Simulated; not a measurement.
# SnHfRh, a composed functional: a self-consistent calculation at fixed positions

Program: an electronic-structure code (development build), plane waves with its own PAW datasets. The cell is a crystal's, with a point defect. It was generated, and needn't be a real material.

## Input

Lengths are in Å, energies in eV and positions fractional. Keys for the starting density, mixing and convergence are left out.

```yaml
crystal:
  lattice:
    - [0.002433, 3.021135, 3.029766]
    - [3.029062, 0.004974, 3.027225]
    - [3.028762, 3.018294, 0.005274]
  atoms:
    - { symbol: Sn, position: [0.496139, 0.493957, 0.502237] }
    - { symbol: Hf, position: [0.00976, 0.015729, 0.989921] }
    - { symbol: Rh, position: [0.303861, 0.252358, 0.204419], spin: 1.0 }
kpoints:
  mp_grid: { grid: [3, 3, 3], shift: [0, 0, 0] }
magnetization:
  spin_polarized: true
scf:
  occupations: { method: fermi_dirac }
hamiltonian:
  pseudopotentials: { kind: paw }
  xc: { exchange: pbe, correlation: pbe, exx: { coeff: 0.136 } }
basis:
  ecutwfc: 420
```

## Result

The hybrid ran on the mesh above. Its free energy and density were then corrected to a 5×5×5 mesh, by adding the change that a PBE run showed between the two meshes.

- Free energy: -28151.3222 eV per cell, -9383.7741 eV per atom (its zero depends on the PAW datasets)
- Valence electrons: 57
- k-points at the start of the run: 14
- Spin: collinear, with every site's spin moment under 0.01 μB

Electrons near each atom are the smooth valence density's integral over a sphere (radii in Å: Sn 1.40, Hf 1.40, Rh 1.40). The spheres may overlap, only waves up to 11 Å⁻¹ are summed, and the values aren't ionic charges.

| Atom | Electrons |
|---|---|
| Sn 1 | 12.73 |
| Hf 2 | 24.19 |
| Rh 3 | 16.95 |

Long-wave Fourier components of the smooth valence density, as its integral over the cell times exp(-iG·r), in electrons:

| h k l | d, Å | Re | Im |
|---|---|---|---|
| 1 1 1 | 3.496 | 10.5 | 9.75 |
| 1 0 0 | 3.493 | 5.69 | -12.8 |
| 0 1 0 | 3.489 | 9.52 | -14.3 |
| 0 0 1 | 3.488 | 13.2 | -10.2 |
| 0 1 1 | 3.028 | 15.2 | -3.34 |
| 1 1 0 | 3.026 | 15.3 | 1.49 |
| 1 0 1 | 3.017 | 14.8 | 0.68 |
| 1 2 1 | 2.141 | 25.8 | -2.65 |
| 2 1 1 | 2.139 | 25.3 | -4.53 |
| 1 0 -1 | 2.139 | 24.6 | -5.68 |
| 1 1 2 | 2.138 | 25.9 | 1.35 |
| 1 -1 0 | 2.136 | 25.7 | -1.91 |
| 0 1 -1 | 2.134 | 25.5 | -3.98 |
| 1 2 2 | 1.826 | 7.38 | -7.26 |

This state isn't known to be the ground state.
